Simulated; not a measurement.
# Cr2O4, PBEsol +U: a self-consistent calculation at fixed positions

Program: an electronic-structure code (development build), plane waves with its own PAW datasets. The cell is strained, with displaced atoms. It was generated, and needn't be a real material.

## Input

Lengths are in Å, energies in eV and positions fractional. Keys for the starting density, mixing and convergence are left out.

```yaml
crystal:
  lattice:
    - [4.360146, -0.028867, 0.027991]
    - [-0.028867, 4.405676, 0.027689]
    - [0.018469, 0.018269, 2.959671]
  atoms:
    - { symbol: Cr, position: [0.029124, 0.100555, 0.00045], spin: 3, spin_axis: [0.45051, 0.00255, 0.89277] }
    - { symbol: Cr, position: [0.452318, 0.555449, 0.506202], spin: 3, spin_axis: [0.44386, -0.00852, -0.89606] }
    - { symbol: O, position: [0.321049, 0.303513, 0.949129] }
    - { symbol: O, position: [0.197725, 0.814357, 0.498861] }
    - { symbol: O, position: [0.676106, 0.695522, 0.914447] }
    - { symbol: O, position: [0.76421, 0.258695, 0.457818] }
kpoints:
  mp_grid: { grid: [4, 4, 6], shift: [0.0, 0.0, 0.0] }
magnetization:
  noncollinear: true
  spin_orbit: false
scf:
  occupations: { method: gaussian, width: 0.0107 }
hamiltonian:
  pseudopotentials: { kind: paw }
  xc: pbesol
  hubbard:
    projectors: all-electron-ortho-atomic
    sites: [{ species: Cr, l: d, u: 7.58, j: 0.88 }]
basis:
  ecutwfc: 420
```

## Result

- Free energy: -8929.3239 eV per cell, -1488.2207 eV per atom (its zero depends on the PAW datasets)
- Energy extrapolated to zero smearing: -8929.3239 eV per cell
- Valence electrons: 52
- k-points at the start of the run: 96
- Spin: spinor wavefunctions
- Total spin moment of the cell: about (3.9, 0.0, 0.7) μB

Electrons near each atom are the smooth valence density's integral over a sphere (radii in Å: Cr 1.40, O 0.95). The spheres may overlap, only waves up to 11 Å⁻¹ are summed, and the values aren't ionic charges. The spin moments are the program's own, under a smooth weight round each atom that overlaps its neighbours', so an atom can show some of a neighbour's spin and they needn't add up to the total.

| Atom | Electrons | Spin moment (x, y, z), μB |
|---|---|---|
| Cr 1 | 14.88 | 2.36, -0.01, 0.45 |
| Cr 2 | 16.06 | 1.85, -0.01, 0.35 |
| O 3 | 6.05 | 0.57, 0.00, 0.11 |
| O 4 | 5.86 | 0.26, 0.00, 0.05 |
| O 5 | 5.72 | 0.05, 0.00, 0.01 |
| O 6 | 5.69 | 0.04, 0.00, 0.01 |

Eigenvalues of the Hubbard occupation matrices (spin and orbital together):

- Cr 1 3d: 0.05 0.10 0.13 0.22 0.29 0.34 0.40 0.82 0.95 0.99
- Cr 2 3d: 0.10 0.14 0.20 0.28 0.35 0.39 0.45 0.54 0.88 0.97

Long-wave Fourier components of the smooth valence density, as its integral over the cell times exp(-iG·r), in electrons:

| h k l | d, Å | Re | Im |
|---|---|---|---|
| 0 1 0 | 4.405 | -3.20 | -3.21 |
| 1 0 0 | 4.360 | -2.14 | -5.01 |
| 1 -1 0 | 3.119 | 17.0 | 6.96 |
| 1 1 0 | 3.078 | 18.4 | -8.35 |
| 0 0 1 | 2.959 | -0.65 | 2.83 |
| 0 1 1 | 2.471 | 8.53 | -9.06 |
| 1 0 1 | 2.463 | 11.3 | -1.38 |
| 0 1 -1 | 2.442 | 12.1 | -6.33 |
| 1 0 -1 | 2.434 | 10.4 | 2.25 |
| 0 2 0 | 2.203 | -3.34 | -8.82 |
| 2 0 0 | 2.180 | 2.56 | -0.03 |
| 1 1 1 | 2.153 | -12.6 | -6.51 |
| 1 -1 1 | 2.147 | 12.1 | 4.74 |
| 1 -1 -1 | 2.147 | 12.7 | -2.95 |

This state isn't known to be the ground state.
